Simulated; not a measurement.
# KIr4O8Tl4V2F7, PBE: a self-consistent calculation at fixed positions

Program: an electronic-structure code (development build), plane waves with its own PAW datasets. The cell is a stack of two films. It was generated, and needn't be a real material.

## Input

Lengths are in Å, energies in eV and positions fractional. Keys for the starting density, mixing and convergence are left out.

```yaml
crystal:
  lattice:
    - [6.620843, 0.007273, 0.005907]
    - [-0.160005, 7.532295, 0.004269]
    - [0.008003, 0.005263, 8.959694]
  atoms:
    - { symbol: K, position: [0.610112, 0.215327, 0.169859] }
    - { symbol: Ir, position: [0.142022, 0.998811, 0.122268] }
    - { symbol: Ir, position: [0.770904, 0.755413, 0.280225] }
    - { symbol: Ir, position: [0.077736, 0.408187, 0.213213] }
    - { symbol: Ir, position: [0.452524, 0.665286, 0.058814] }
    - { symbol: O, position: [0.96335, 0.942198, 0.286413] }
    - { symbol: O, position: [0.914758, 0.595261, 0.16053] }
    - { symbol: O, position: [0.25286, 0.477366, 0.047023] }
    - { symbol: O, position: [0.309637, 0.822348, 0.191371] }
    - { symbol: O, position: [0.228558, 0.189896, 0.286821] }
    - { symbol: O, position: [0.694858, 0.82487, 0.07819] }
    - { symbol: O, position: [0.002407, 0.23267, 0.049321] }
    - { symbol: O, position: [0.520484, 0.596422, 0.268957] }
    - { symbol: Tl, position: [0.263672, 0.022443, 0.43848] }
    - { symbol: Tl, position: [0.762432, 0.852594, 0.62686] }
    - { symbol: Tl, position: [0.255036, 0.5129, 0.43567] }
    - { symbol: Tl, position: [0.755914, 0.35382, 0.617365] }
    - { symbol: V, position: [0.255745, 0.702607, 0.810624] }
    - { symbol: V, position: [0.271627, 0.169496, 0.813094] }
    - { symbol: F, position: [0.247687, 0.939981, 0.812246] }
    - { symbol: F, position: [0.022578, 0.233216, 0.898098] }
    - { symbol: F, position: [0.490008, 0.239014, 0.898037] }
    - { symbol: F, position: [0.265331, 0.234417, 0.640475] }
    - { symbol: F, position: [0.490238, 0.63621, 0.716624] }
    - { symbol: F, position: [0.753396, 0.624961, 0.43396] }
    - { symbol: F, position: [0.029782, 0.645035, 0.726652] }
kpoints:
  mp_grid: { grid: [3, 3, 2], shift: [0.5, 0.0, 0.5] }
magnetization:
  spin_polarized: false
scf:
  occupations: { method: fermi_dirac }
  lower_state_search: "off"
hamiltonian:
  pseudopotentials: { kind: paw }
  xc: pbe
basis:
  ecutwfc: 420
```

## Result

- Free energy: -111051.6455 eV per cell, -4271.2171 eV per atom (its zero depends on the PAW datasets)
- Energy extrapolated to zero smearing: -111051.3151 eV per cell
- Valence electrons: 252
- k-points at the start of the run: 9
- Spin: not polarised

Electrons near each atom are the smooth valence density's integral over a sphere (radii in Å: K 1.40, Ir 1.40, O 0.95, Tl 1.40, V 1.40, F 0.96). The spheres may overlap, only waves up to 11 Å⁻¹ are summed, and the values aren't ionic charges.

| Atom | Electrons |
|---|---|
| K 1 | 7.85 |
| Ir 2 | 16.34 |
| Ir 3 | 17.30 |
| Ir 4 | 16.57 |
| Ir 5 | 16.38 |
| O 6 | 5.74 |
| O 7 | 5.74 |
| O 8 | 5.68 |
| O 9 | 5.72 |
| O 10 | 5.79 |
| O 11 | 5.64 |
| O 12 | 5.87 |
| O 13 | 5.68 |
| Tl 14 | 11.64 |
| Tl 15 | 11.17 |
| Tl 16 | 11.41 |
| Tl 17 | 11.12 |
| V 18 | 13.38 |
| V 19 | 14.72 |
| F 20 | 6.85 |
| F 21 | 6.92 |
| F 22 | 6.76 |
| F 23 | 6.86 |
| F 24 | 6.71 |
| F 25 | 6.96 |
| F 26 | 6.77 |

Long-wave Fourier components of the smooth valence density, as its integral over the cell times exp(-iG·r), in electrons:

| h k l | d, Å | Re | Im |
|---|---|---|---|
| 0 0 1 | 8.960 | 19.6 | -28.7 |
| 0 1 0 | 7.532 | -8.16 | 17.7 |
| 1 0 0 | 6.620 | 8.68 | -42.4 |
| 0 1 1 | 5.769 | 19.4 | 0.37 |
| 0 1 -1 | 5.762 | -7.24 | -9.05 |
| 1 0 1 | 5.329 | 9.15 | -37.4 |
| 1 0 -1 | 5.319 | -12.5 | -7.95 |
| 1 -1 0 | 5.023 | 33.9 | 4.38 |
| 1 1 0 | 4.923 | -17.1 | -28.4 |
| 0 0 2 | 4.480 | -36.1 | -21.7 |
| 1 -1 1 | 4.382 | 4.30 | -1.26 |
| 1 -1 -1 | 4.380 | -18.3 | 35.9 |
| 1 1 1 | 4.319 | 10.0 | 1.98 |
| 1 1 -1 | 4.311 | 23.9 | -25.4 |

This state isn't known to be the ground state.
